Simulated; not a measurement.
# Si2Se4, r2SCAN with spin-orbit coupling: a self-consistent calculation at fixed positions

Program: an electronic-structure code (development build), plane waves with its own PAW datasets. The cell is a known structure type with other elements put in, at an estimated volume. It was generated, and needn't be a real material.

## Input

Lengths are in Å, energies in eV and positions fractional. Keys for the starting density, mixing and convergence are left out.

```yaml
crystal:
  lattice:
    - [0.0, 0.0, 5.881251]
    - [5.079745, -2.999013, 2.940626]
    - [5.079745, 2.999013, -2.940626]
  atoms:
    - { symbol: Si, position: [0.25, 0.0, 0.0] }
    - { symbol: Si, position: [0.75, 0.0, 0.0] }
    - { symbol: Se, position: [0.217, 0.9, 0.334] }
    - { symbol: Se, position: [0.783, 0.1, 0.666] }
    - { symbol: Se, position: [0.283, 0.334, 0.9] }
    - { symbol: Se, position: [0.717, 0.666, 0.1] }
kpoints:
  mp_grid: { grid: [4, 4, 4], shift: [0.0, 0.5, 0.5] }
magnetization:
  noncollinear: true
  spin_orbit: true
scf:
  occupations: { method: cold, width: 0.0236 }
hamiltonian:
  pseudopotentials: { kind: paw_fr }
  xc: r2scan
basis:
  ecutwfc: 500
```

## Result

- Free energy: -23180.1926 eV per cell, -3863.3654 eV per atom (its zero depends on the PAW datasets)
- Energy extrapolated to zero smearing: -23180.1926 eV per cell
- Valence electrons: 72
- k-points at the start of the run: 64 (the crystal's symmetry wasn't imposed)
- Spin: spinor wavefunctions, with every site's spin moment under 0.01 μB

Electrons near each atom are the smooth valence density's integral over a sphere (radii in Å: Si 1.40, Se 1.40). The spheres may overlap, only waves up to 11 Å⁻¹ are summed, and the values aren't ionic charges.

| Atom | Electrons |
|---|---|
| Si 1 | 3.66 |
| Si 2 | 3.66 |
| Se 3 | 15.15 |
| Se 4 | 15.15 |
| Se 5 | 15.15 |
| Se 6 | 15.15 |

Long-wave Fourier components of the smooth valence density, as its integral over the cell times exp(-iG·r), in electrons:

| h k l | d, Å | Re | Im |
|---|---|---|---|
| 0 0 1 | 5.165 | 13.3 | 0.00 |
| 0 1 0 | 5.165 | 13.3 | 0.00 |
| 0 1 1 | 5.080 | 10.5 | 0.00 |
| 1 0 -2 | 3.237 | -44.4 | 0.00 |
| 1 2 0 | 3.237 | 44.4 | 0.00 |
| 1 1 1 | 3.237 | -44.4 | 0.00 |
| 1 -1 -1 | 3.237 | 44.4 | 0.00 |
| 0 1 -1 | 2.999 | -37.5 | 0.00 |
| 0 1 2 | 2.949 | -3.62 | 0.00 |
| 0 2 1 | 2.949 | -3.62 | 0.00 |
| 2 1 -1 | 2.941 | 41.6 | 0.00 |
| 1 1 -2 | 2.584 | -10.8 | 0.00 |
| 1 2 -1 | 2.584 | 10.8 | 0.00 |
| 1 0 1 | 2.584 | -10.8 | 0.00 |

This state isn't known to be the ground state.
